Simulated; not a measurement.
# Fe2C2O6, PBE +U: a self-consistent calculation at fixed positions

Program: an electronic-structure code (development build), plane waves with its own PAW datasets. The cell matches entry 9014367 of the Crystallography Open Database, at 1.023 times its volume per atom.

## Input

Lengths are in Å, energies in eV and positions fractional. Keys for the starting density, mixing and convergence are left out.

```yaml
crystal:
  lattice:
    - [2.18946537, 1.26408855, 4.20442638]
    - [-2.18946537, 1.26408855, 4.20442638]
    - [0.0, -2.5281771, 4.20442638]
  atoms:
    - { symbol: Fe, position: [0.0, 0.0, 0.0] }
    - { symbol: Fe, position: [0.5, 0.5, 0.5] }
    - { symbol: C, position: [0.25, 0.25, 0.25] }
    - { symbol: C, position: [0.75, 0.75, 0.75] }
    - { symbol: O, position: [0.5404, 0.9596, 0.25] }
    - { symbol: O, position: [0.25, 0.5404, 0.9596] }
    - { symbol: O, position: [0.9596, 0.25, 0.5404] }
    - { symbol: O, position: [0.4596, 0.0404, 0.75] }
    - { symbol: O, position: [0.75, 0.4596, 0.0404] }
    - { symbol: O, position: [0.0404, 0.75, 0.4596] }
kpoints:
  mp_grid: { grid: [5, 5, 5], shift: [0.0, 0.0, 0.0] }
magnetization:
  spin_polarized: true
scf:
  occupations: { method: fermi_dirac }
hamiltonian:
  pseudopotentials: { kind: paw }
  xc: pbe
  hubbard:
    projectors: all-electron-ortho-atomic
    sites: [{ species: Fe, l: d, u_eff: 3.61 }]
basis:
  ecutwfc: 420
```

## Result

- Free energy: -12857.8959 eV per cell, -1285.7896 eV per atom (its zero depends on the PAW datasets)
- Energy extrapolated to zero smearing: -12857.8958 eV per cell
- Valence electrons: 76
- k-points at the start of the run: 19
- Spin: collinear, with every site's spin moment under 0.01 μB

Electrons near each atom are the smooth valence density's integral over a sphere (radii in Å: Fe 1.40, C 1.06, O 0.95). The spheres may overlap, only waves up to 11 Å⁻¹ are summed, and the values aren't ionic charges.

| Atom | Electrons |
|---|---|
| Fe 1 | 17.42 |
| Fe 2 | 17.42 |
| C 3 | 6.18 |
| C 4 | 6.18 |
| O 5 | 6.13 |
| O 6 | 6.13 |
| O 7 | 6.13 |
| O 8 | 6.13 |
| O 9 | 6.13 |
| O 10 | 6.13 |

Long-wave Fourier components of the smooth valence density, as its integral over the cell times exp(-iG·r), in electrons:

| h k l | d, Å | Re | Im |
|---|---|---|---|
| 0 1 1 | 3.250 | 14.8 | 0.00 |
| 1 0 1 | 3.250 | 14.8 | 0.00 |
| 1 1 0 | 3.250 | 14.8 | 0.00 |
| 1 1 2 | 2.425 | 26.8 | 0.00 |
| 1 2 1 | 2.425 | 26.8 | 0.00 |
| 2 1 1 | 2.425 | 26.8 | 0.00 |
| 0 1 -1 | 2.189 | 11.7 | 0.00 |
| 1 -1 0 | 2.189 | 11.7 | 0.00 |
| 1 0 -1 | 2.189 | 11.7 | 0.00 |
| 2 2 2 | 2.102 | -4.21 | 0.00 |
| 0 2 1 | 1.942 | 14.2 | 0.00 |
| 1 0 2 | 1.942 | 14.2 | 0.00 |
| 1 2 0 | 1.942 | -14.2 | 0.00 |
| 0 1 2 | 1.942 | -14.2 | 0.00 |

This state isn't known to be the ground state.
